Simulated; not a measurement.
# Ta2O6Ag2, a composed functional: a self-consistent calculation at fixed positions

Program: an electronic-structure code (development build), plane waves with its own PAW datasets. The cell is a slab in vacuum. It was generated, and needn't be a real material.

## Input

Lengths are in Å, energies in eV and positions fractional. Keys for the starting density, mixing and convergence are left out.

```yaml
crystal:
  lattice:
    - [7.876473, 0.0, 0.0]
    - [0.03217, 5.472703, 0.0]
    - [0.0, 0.0, 15.061223]
  atoms:
    - { symbol: Ta, position: [0.883348, 0.896332, 0.048777] }
    - { symbol: Ta, position: [0.380363, 0.887142, 0.041653] }
    - { symbol: O, position: [0.427407, 0.199291, 0.130327] }
    - { symbol: O, position: [0.358138, 0.686641, 0.142478] }
    - { symbol: O, position: [0.640782, 0.801089, 0.041041] }
    - { symbol: O, position: [0.919204, 0.628968, 0.124038] }
    - { symbol: O, position: [0.853255, 0.124681, 0.136765] }
    - { symbol: O, position: [0.149929, 0.951496, 0.038574] }
    - { symbol: Ag, position: [0.639027, 0.408306, 0.049198] }
    - { symbol: Ag, position: [0.13811, 0.397281, 0.043652] }
kpoints:
  mp_grid: { grid: [3, 4, 1], shift: [0.5, 0.5, 0.0] }
magnetization:
  spin_polarized: false
scf:
  occupations: { method: fermi_dirac }
  lower_state_search: "off"
hamiltonian:
  pseudopotentials: { kind: paw }
  xc: { exchange: { b88: 0.53, rpbe: 0.47 }, correlation: pbe }
basis:
  ecutwfc: 420
```

## Result

- Free energy: -38532.2134 eV per cell, -3853.2213 eV per atom (its zero depends on the PAW datasets)
- Energy extrapolated to zero smearing: -38532.2035 eV per cell
- Valence electrons: 100
- k-points at the start of the run: 6
- Spin: not polarised

Electrons near each atom are the smooth valence density's integral over a sphere (radii in Å: Ta 1.40, O 0.95, Ag 1.40). The spheres may overlap, only waves up to 11 Å⁻¹ are summed, and the values aren't ionic charges.

| Atom | Electrons |
|---|---|
| Ta 1 | 11.85 |
| Ta 2 | 11.62 |
| O 3 | 5.38 |
| O 4 | 5.51 |
| O 5 | 5.72 |
| O 6 | 5.57 |
| O 7 | 5.57 |
| O 8 | 5.76 |
| Ag 9 | 17.89 |
| Ag 10 | 17.77 |

Long-wave Fourier components of the smooth valence density, as the integral over the cell of the density times exp(-iG·r), in electrons:

| h k l | d, Å | Re | Im |
|---|---|---|---|
| 0 0 1 | 15.061 | 86.9 | -38.8 |
| 1 0 0 | 7.876 | -0.39 | 0.09 |
| 0 0 2 | 7.531 | 55.7 | -60.3 |
| 1 0 1 | 6.980 | 0.82 | 0.46 |
| 1 0 -1 | 6.980 | -0.86 | -0.57 |
| 0 1 0 | 5.473 | -4.81 | 0.51 |
| 1 0 2 | 5.443 | 2.31 | -0.24 |
| 1 0 -2 | 5.443 | -0.98 | -0.99 |
| 0 1 1 | 5.144 | -4.72 | 2.13 |
| 0 1 -1 | 5.144 | -4.46 | -1.32 |
| 0 0 3 | 5.020 | 23.7 | -59.5 |
| 1 1 0 | 4.507 | 1.25 | -1.60 |
| 1 -1 0 | 4.482 | 1.65 | -0.63 |
| 0 1 2 | 4.427 | -4.34 | 3.68 |

This state isn't known to be the ground state.
